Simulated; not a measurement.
# B8Mo2Th2, PBE: a self-consistent calculation at fixed positions

Program: an electronic-structure code (development build), plane waves with its own PAW datasets. The cell matches entry 1511487 of the Crystallography Open Database, at 0.995 times its volume per atom.

## Input

Lengths are in Å, energies in eV and positions fractional. Keys for the starting density, mixing and convergence are left out.

```yaml
crystal:
  lattice:
    - [3.734365, 4.82108, 0.0]
    - [3.734365, -4.82108, 0.0]
    - [0.0, 0.0, -3.764815]
  atoms:
    - { symbol: B, position: [0.379, 0.379, 0.5] }
    - { symbol: B, position: [0.621, 0.621, 0.5] }
    - { symbol: Mo, position: [0.1708, 0.1708, 0.0] }
    - { symbol: Mo, position: [0.8292, 0.8292, 0.0] }
    - { symbol: B, position: [0.093, 0.907, 0.5] }
    - { symbol: B, position: [0.907, 0.093, 0.5] }
    - { symbol: B, position: [0.389, 0.079, 0.5] }
    - { symbol: B, position: [0.611, 0.921, 0.5] }
    - { symbol: B, position: [0.079, 0.389, 0.5] }
    - { symbol: B, position: [0.921, 0.611, 0.5] }
    - { symbol: Th, position: [0.3021, 0.6979, 0.0] }
    - { symbol: Th, position: [0.6979, 0.3021, 0.0] }
kpoints:
  mp_grid: { grid: [3, 3, 5], shift: [0.5, 0.5, 0.0] }
magnetization:
  spin_polarized: false
scf:
  occupations: { method: fermi_dirac }
  lower_state_search: "off"
hamiltonian:
  pseudopotentials: { kind: paw }
  xc: pbe
basis:
  ecutwfc: 420
```

## Result

- Free energy: -37633.4111 eV per cell, -3136.1176 eV per atom (its zero depends on the PAW datasets)
- Energy extrapolated to zero smearing: -37633.3344 eV per cell
- Valence electrons: 76
- k-points at the start of the run: 12
- Spin: not polarised

Electrons near each atom are the smooth valence density's integral over a sphere (radii in Å: B 1.15, Mo 1.40, Th 1.40). The spheres may overlap, only waves up to 11 Å⁻¹ are summed, and the values aren't ionic charges.

| Atom | Electrons |
|---|---|
| B 1 | 3.17 |
| B 2 | 3.17 |
| Mo 3 | 12.99 |
| Mo 4 | 12.99 |
| B 5 | 3.24 |
| B 6 | 3.24 |
| B 7 | 3.12 |
| B 8 | 3.12 |
| B 9 | 3.12 |
| B 10 | 3.12 |
| Th 11 | 8.75 |
| Th 12 | 8.75 |

Long-wave Fourier components of the smooth valence density, as its integral over the cell times exp(-iG·r), in electrons:

| h k l | d, Å | Re | Im |
|---|---|---|---|
| 1 0 0 | 5.905 | 6.74 | 0.00 |
| 0 1 0 | 5.905 | 6.74 | 0.00 |
| 1 -1 0 | 4.821 | 12.8 | 0.00 |
| 0 0 1 | 3.765 | 15.5 | 0.00 |
| 1 1 0 | 3.734 | -2.31 | 0.00 |
| 0 1 1 | 3.174 | 4.40 | 0.00 |
| 0 1 -1 | 3.174 | 4.40 | 0.00 |
| 1 0 1 | 3.174 | 4.40 | 0.00 |
| 1 0 -1 | 3.174 | 4.40 | 0.00 |
| 1 -1 1 | 2.967 | 7.49 | 0.00 |
| 1 -1 -1 | 2.967 | 7.49 | 0.00 |
| 1 -2 0 | 2.952 | 10.3 | 0.00 |
| 2 -1 0 | 2.952 | 10.3 | 0.00 |
| 2 0 0 | 2.952 | -10.8 | 0.00 |

This state isn't known to be the ground state.
